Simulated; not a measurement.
# Pr4As4S4, PBE: a self-consistent calculation at fixed positions

Program: an electronic-structure code (development build), plane waves with its own PAW datasets. The cell is a known structure type with other elements put in, then strained and with its atoms displaced. It was generated, and needn't be a real material.

## Input

Lengths are in Å, energies in eV and positions fractional. Keys for the starting density, mixing and convergence are left out.

```yaml
crystal:
  lattice:
    - [7.384058, -0.02136, 0.039155]
    - [-0.011388, 3.927451, -0.007999]
    - [0.05136, -0.019681, 9.663625]
  atoms:
    - { symbol: Pr, position: [0.283394, 0.266768, 0.344324] }
    - { symbol: Pr, position: [0.275179, 0.772956, 0.866533] }
    - { symbol: Pr, position: [0.746643, 0.2619, 0.171564] }
    - { symbol: Pr, position: [0.757226, 0.751587, 0.634716] }
    - { symbol: As, position: [0.129331, 0.24372, 0.052259] }
    - { symbol: As, position: [0.415723, 0.703585, 0.538742] }
    - { symbol: As, position: [0.583838, 0.239584, 0.45027] }
    - { symbol: As, position: [0.888748, 0.789755, 0.938371] }
    - { symbol: S, position: [0.118469, 0.353498, 0.670134] }
    - { symbol: S, position: [0.44518, 0.753327, 0.14146] }
    - { symbol: S, position: [0.61016, 0.251781, 0.859664] }
    - { symbol: S, position: [0.907492, 0.767847, 0.348615] }
kpoints:
  mp_grid: { grid: [3, 5, 2], shift: [0.0, 0.5, 0.5] }
magnetization:
  spin_polarized: false
scf:
  occupations: { method: fermi_dirac }
  lower_state_search: "off"
hamiltonian:
  pseudopotentials: { kind: paw }
  xc: pbe
basis:
  ecutwfc: 420
```

## Result

- Free energy: -50782.9284 eV per cell, -4231.9107 eV per atom (its zero depends on the PAW datasets)
- Energy extrapolated to zero smearing: -50782.0740 eV per cell
- Valence electrons: 136
- k-points at the start of the run: 15
- Spin: not polarised

Electrons near each atom are the smooth valence density's integral over a sphere (radii in Å: Pr 1.40, As 1.40, S 1.32). The spheres may overlap, only waves up to 11 Å⁻¹ are summed, and the values aren't ionic charges.

| Atom | Electrons |
|---|---|
| Pr 1 | 10.58 |
| Pr 2 | 10.43 |
| Pr 3 | 10.39 |
| Pr 4 | 10.44 |
| As 5 | 14.06 |
| As 6 | 14.33 |
| As 7 | 14.51 |
| As 8 | 13.90 |
| S 9 | 5.23 |
| S 10 | 5.30 |
| S 11 | 5.21 |
| S 12 | 5.28 |

Long-wave Fourier components of the smooth valence density, as its integral over the cell times exp(-iG·r), in electrons:

| h k l | d, Å | Re | Im |
|---|---|---|---|
| 0 0 1 | 9.663 | -0.49 | -2.42 |
| 1 0 0 | 7.384 | -8.29 | 0.07 |
| 1 0 1 | 5.897 | 29.9 | 0.11 |
| 1 0 -1 | 5.837 | 31.2 | -6.41 |
| 0 0 2 | 4.832 | 24.5 | 3.94 |
| 1 0 2 | 4.063 | -0.48 | -4.46 |
| 1 0 -2 | 4.023 | -9.24 | -1.39 |
| 0 1 0 | 3.927 | -1.31 | -0.12 |
| 2 0 0 | 3.692 | -9.96 | 3.77 |
| 0 1 -1 | 3.643 | 32.8 | 0.06 |
| 0 1 1 | 3.633 | -18.6 | -0.89 |
| 1 -1 0 | 3.476 | 7.69 | 2.12 |
| 2 0 1 | 3.461 | -10.8 | -2.84 |
| 1 1 0 | 3.459 | -1.11 | 6.27 |

This state isn't known to be the ground state.
